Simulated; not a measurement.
# Co2O2, a composed functional +U: a self-consistent calculation at fixed positions

Program: an electronic-structure code (development build), plane waves with its own PAW datasets. The cell is a known structure type with other elements put in, at an estimated volume. It was generated, and needn't be a real material.

## Input

Lengths are in Å, energies in eV and positions fractional. Keys for the starting density, mixing and convergence are left out.

```yaml
crystal:
  lattice:
    - [2.10316, 4.20632, 2.10316]
    - [2.10316, 0.0, 2.10316]
    - [-2.10316, 0.0, 2.10316]
  atoms:
    - { symbol: Co, position: [0.0, 0.0, 0.0], spin: 3.0 }
    - { symbol: Co, position: [0.5, 0.0, 0.5], spin: 3.0 }
    - { symbol: O, position: [0.0, 0.5, 0.5], spin: 0.0 }
    - { symbol: O, position: [0.5, 0.5, 0.0], spin: 0.0 }
kpoints:
  mp_grid: { grid: [4, 7, 6], shift: [0.0, 0.0, 0.5] }
magnetization:
  spin_polarized: true
scf:
  occupations: { method: fermi_dirac }
hamiltonian:
  pseudopotentials: { kind: paw }
  xc: { exchange: { rpw86: 0.2, rpbe: 0.8 }, correlation: lyp }
  hubbard:
    projectors: all-electron-ortho-atomic
    sites:
      - { species: Co, l: d, u_eff: 1.84 }
      - { species: O, l: p, u_eff: 6.46 }
basis:
  ecutwfc: 420
```

## Result

- Free energy: -11405.5324 eV per cell, -2851.3831 eV per atom (its zero depends on the PAW datasets)
- Energy extrapolated to zero smearing: -11405.5323 eV per cell
- Valence electrons: 46
- k-points at the start of the run: 45
- Spin: collinear
- Total spin moment of the cell: about 6.0 μB

Electrons near each atom are the smooth valence density's integral over a sphere (radii in Å: Co 1.39, O 0.95). The spheres may overlap, only waves up to 11 Å⁻¹ are summed, and the values aren't ionic charges. The spin moments are the program's own, from other spheres that don't overlap.

| Atom | Electrons | Spin moment, μB |
|---|---|---|
| Co 1 | 16.49 | 2.63 |
| Co 2 | 16.49 | 2.63 |
| O 3 | 5.86 | 0.23 |
| O 4 | 5.86 | 0.23 |

Long-wave Fourier components of the smooth valence density, as its integral over the cell times exp(-iG·r), in electrons:

| h k l | d, Å | Re | Im |
|---|---|---|---|
| 0 1 0 | 2.429 | 14.4 | 0.00 |
| 1 0 1 | 2.429 | 14.3 | 0.00 |
| 1 0 -1 | 2.429 | 14.3 | 0.00 |
| 2 1 0 | 2.429 | 14.3 | 0.00 |
| 1 1 -1 | 2.103 | 26.6 | 0.00 |
| 1 1 1 | 2.103 | 26.6 | 0.00 |
| 2 0 0 | 2.103 | 26.6 | 0.00 |
| 0 0 2 | 1.487 | 17.6 | 0.00 |
| 1 -1 1 | 1.487 | 17.9 | 0.00 |
| 1 -1 -1 | 1.487 | 17.9 | 0.00 |
| 2 2 0 | 1.487 | 17.9 | 0.00 |
| 3 1 1 | 1.487 | 17.6 | 0.00 |
| 3 1 -1 | 1.487 | 17.6 | 0.00 |
| 0 1 2 | 1.268 | 8.96 | 0.00 |

This state isn't known to be the ground state.
